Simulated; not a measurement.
# S4Cr2Nb2, PBE: a self-consistent calculation at fixed positions

Program: an electronic-structure code (development build), plane waves with its own PAW datasets. The cell is a known structure type with other elements put in, at an estimated volume. It was generated, and needn't be a real material.

## Input

Lengths are in Å, energies in eV and positions fractional. Keys for the starting density, mixing and convergence are left out.

```yaml
crystal:
  lattice:
    - [1.532572, 2.654488, 0.0]
    - [-1.532572, 2.654488, 0.0]
    - [0.0, 0.0, 14.86297]
  atoms:
    - { symbol: S, position: [0.3333, 0.3334, 0.153] }
    - { symbol: S, position: [0.6666, 0.6667, 0.653] }
    - { symbol: S, position: [0.3333, 0.3334, 0.347] }
    - { symbol: S, position: [0.6667, 0.6667, 0.847] }
    - { symbol: Cr, position: [0.0, 0.0, 0.0] }
    - { symbol: Cr, position: [0.0, 0.0, 0.5] }
    - { symbol: Nb, position: [0.0, 0.0, 0.25] }
    - { symbol: Nb, position: [0.0, 0.0, 0.75] }
kpoints:
  mp_grid: { grid: [7, 7, 2], shift: [0.0, 0.0, 0.0] }
magnetization:
  spin_polarized: false
scf:
  occupations: { method: fermi_dirac }
  lower_state_search: "off"
hamiltonian:
  pseudopotentials: { kind: paw }
  xc: pbe
basis:
  ecutwfc: 420
```

## Result

- Free energy: -19466.3713 eV per cell, -2433.2964 eV per atom (its zero depends on the PAW datasets)
- Energy extrapolated to zero smearing: -19466.1507 eV per cell
- Valence electrons: 78
- k-points at the start of the run: 32
- Spin: not polarised

Electrons near each atom are the smooth valence density's integral over a sphere (radii in Å: S 1.32, Cr 1.40, Nb 1.40). The spheres may overlap, only waves up to 11 Å⁻¹ are summed, and the values aren't ionic charges.

| Atom | Electrons |
|---|---|
| S 1 | 5.87 |
| S 2 | 5.87 |
| S 3 | 5.87 |
| S 4 | 5.87 |
| Cr 5 | 12.82 |
| Cr 6 | 12.82 |
| Nb 7 | 12.45 |
| Nb 8 | 12.45 |

Long-wave Fourier components of the smooth valence density, as its integral over the cell times exp(-iG·r), in electrons:

| h k l | d, Å | Re | Im |
|---|---|---|---|
| 0 0 2 | 7.431 | -4.41 | 0.00 |
| 0 0 4 | 3.716 | 27.4 | 0.00 |
| 0 1 0 | 2.655 | 24.6 | 0.00 |
| 1 0 0 | 2.655 | 24.6 | 0.00 |
| 1 1 0 | 2.655 | 24.6 | 0.00 |
| 0 1 1 | 2.613 | -5.67 | 0.00 |
| 0 1 -1 | 2.613 | 5.67 | 0.00 |
| 1 0 1 | 2.613 | -5.67 | 0.00 |
| 1 0 -1 | 2.613 | 5.67 | 0.00 |
| 1 1 1 | 2.613 | 5.67 | 0.00 |
| 1 1 -1 | 2.613 | -5.67 | 0.00 |
| 0 1 2 | 2.500 | 6.60 | 0.00 |
| 0 1 -2 | 2.500 | 6.60 | 0.00 |
| 1 0 2 | 2.500 | 6.60 | 0.00 |

This state isn't known to be the ground state.
